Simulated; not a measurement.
# Al2HgS4, r2SCAN0: a self-consistent calculation at fixed positions

Program: an electronic-structure code (development build), plane waves with its own PAW datasets. The cell is strained, with displaced atoms. It was generated, and needn't be a real material.

## Input

Lengths are in Å, energies in eV and positions fractional. Keys for the starting density, mixing and convergence are left out.

```yaml
crystal:
  lattice:
    - [0.129712, 5.89599, 0.223423]
    - [5.676748, 0.129712, -0.094646]
    - [2.991702, 2.804003, -4.950732]
  atoms:
    - { symbol: Al, position: [0.489104, 0.501165, 0.002393] }
    - { symbol: Hg, position: [0.006425, 0.01057, 0.028577] }
    - { symbol: Al, position: [0.741151, 0.255567, 0.473875] }
    - { symbol: S, position: [0.410987, 0.382835, 0.741088] }
    - { symbol: S, position: [0.563075, 0.143803, 0.28929] }
    - { symbol: S, position: [0.892185, 0.850786, 0.715294] }
    - { symbol: S, position: [0.151007, 0.562361, 0.300642] }
kpoints:
  mp_grid: { grid: [2, 3, 2], shift: [0, 0, 0] }
magnetization:
  spin_polarized: false
scf:
  occupations: { method: fermi_dirac, width: 0.1206 }
hamiltonian:
  pseudopotentials: { kind: paw }
  xc: r2scan0
basis:
  ecutwfc: 500
```

## Result

The hybrid ran on the mesh above. Its free energy and density were then corrected to a 4×4×4 mesh, by adding the change that an r2SCAN run showed between the two meshes.

- Free energy: -18533.5916 eV per cell, -2647.6559 eV per atom (its zero depends on the PAW datasets)
- Valence electrons: 50
- k-points at the start of the run: 8
- Spin: not polarised

Electrons near each atom are the smooth valence density's integral over a sphere (radii in Å: Al 1.40, Hg 1.40, S 1.32). The spheres may overlap, only waves up to 11 Å⁻¹ are summed, and the values aren't ionic charges.

| Atom | Electrons |
|---|---|
| Al 1 | 2.36 |
| Hg 2 | 18.42 |
| Al 3 | 2.13 |
| S 4 | 5.41 |
| S 5 | 5.49 |
| S 6 | 5.25 |
| S 7 | 5.33 |

Long-wave Fourier components of the smooth valence density, as the integral over the cell of the density times exp(-iG·r), in electrons:

| h k l | d, Å | Re | Im |
|---|---|---|---|
| 1 0 0 | 5.255 | 13.2 | -0.76 |
| 0 1 1 | 5.012 | 12.2 | -2.32 |
| 0 0 1 | 5.001 | 12.5 | -2.90 |
| 1 0 1 | 4.897 | 12.3 | -3.60 |
| 0 1 0 | 4.856 | 12.9 | -3.63 |
| 1 1 1 | 4.179 | 14.9 | -4.94 |
| 1 -1 0 | 3.988 | 15.8 | -1.11 |
| 1 1 0 | 3.256 | 13.6 | 10.6 |
| 1 -1 -1 | 3.248 | 13.4 | -8.10 |
| 1 1 2 | 3.161 | 11.7 | -16.6 |
| 1 0 -1 | 3.006 | 13.0 | 0.81 |
| 1 -1 1 | 3.002 | 14.9 | 7.65 |
| 2 0 1 | 2.938 | 3.43 | -1.87 |
| 0 1 2 | 2.921 | 13.0 | -5.44 |

This state isn't known to be the ground state.
